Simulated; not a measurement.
# FeAlF5Lu, PBE: a self-consistent calculation at fixed positions

Program: an electronic-structure code (development build), plane waves with its own PAW datasets. The cell is a crystal's, with a point defect. It was generated, and needn't be a real material.

## Input

Lengths are in Å, energies in eV and positions fractional. Keys for the starting density, mixing and convergence are left out.

```yaml
crystal:
  lattice:
    - [0.009217, -0.044881, 3.927749]
    - [4.146543, -3.45711, 2.012628]
    - [4.112011, 3.426793, -1.993379]
  atoms:
    - { symbol: Fe, position: [0.000463, 0.99785, 0.962485] }
    - { symbol: Al, position: [0.998685, 0.493906, 0.486439] }
    - { symbol: F, position: [0.00876, 0.754473, 0.713064] }
    - { symbol: F, position: [0.993642, 0.243596, 0.294038] }
    - { symbol: F, position: [0.511657, 0.493138, 0.482993] }
    - { symbol: F, position: [0.639947, 0.806324, 0.188168] }
    - { symbol: F, position: [0.274234, 0.22798, 0.767124] }
    - { symbol: Lu, position: [0.697716, 0.055594, 0.443435] }
kpoints:
  mp_grid: { grid: [5, 4, 4], shift: [0.5, 0.0, 0.5] }
magnetization:
  spin_polarized: false
scf:
  occupations: { method: cold, width: 0.1281 }
  lower_state_search: "off"
hamiltonian:
  pseudopotentials: { kind: paw }
  xc: pbe
total_charge: -1
basis:
  ecutwfc: 420
```

## Result

- Free energy: -23782.3330 eV per cell, -2972.7916 eV per atom (its zero depends on the PAW datasets)
- Energy extrapolated to zero smearing: -23782.3274 eV per cell
- Valence electrons: 80
- k-points at the start of the run: 40
- Spin: not polarised

Electrons near each atom are the smooth valence density's integral over a sphere (radii in Å: Fe 1.40, Al 1.40, F 0.96, Lu 1.40). The spheres may overlap, only waves up to 11 Å⁻¹ are summed, and the values aren't ionic charges.

| Atom | Electrons |
|---|---|
| Fe 1 | 15.53 |
| Al 2 | 3.27 |
| F 3 | 6.82 |
| F 4 | 6.80 |
| F 5 | 6.78 |
| F 6 | 6.75 |
| F 7 | 6.72 |
| Lu 8 | 23.41 |

Long-wave Fourier components of the smooth valence density, as its integral over the cell times exp(-iG·r), in electrons:

| h k l | d, Å | Re | Im |
|---|---|---|---|
| 0 1 0 | 5.286 | 30.1 | -7.85 |
| 0 0 1 | 5.248 | -14.4 | -4.39 |
| 0 1 1 | 4.129 | 0.54 | 4.80 |
| 1 1 0 | 3.553 | 7.66 | 16.9 |
| 1 0 -1 | 3.540 | 1.86 | -24.2 |
| 1 1 -1 | 3.439 | 10.2 | -19.0 |
| 0 1 -1 | 3.419 | 5.31 | 11.6 |
| 1 0 0 | 3.372 | 8.27 | 16.4 |
| 1 2 0 | 2.653 | 0.92 | 15.1 |
| 0 2 0 | 2.643 | 9.36 | -7.79 |
| 1 0 -2 | 2.633 | 1.50 | 10.9 |
| 0 0 2 | 2.624 | 9.18 | 14.2 |
| 1 1 1 | 2.612 | -3.12 | -13.7 |
| 1 -1 -1 | 2.611 | -2.87 | -17.6 |

This state isn't known to be the ground state.
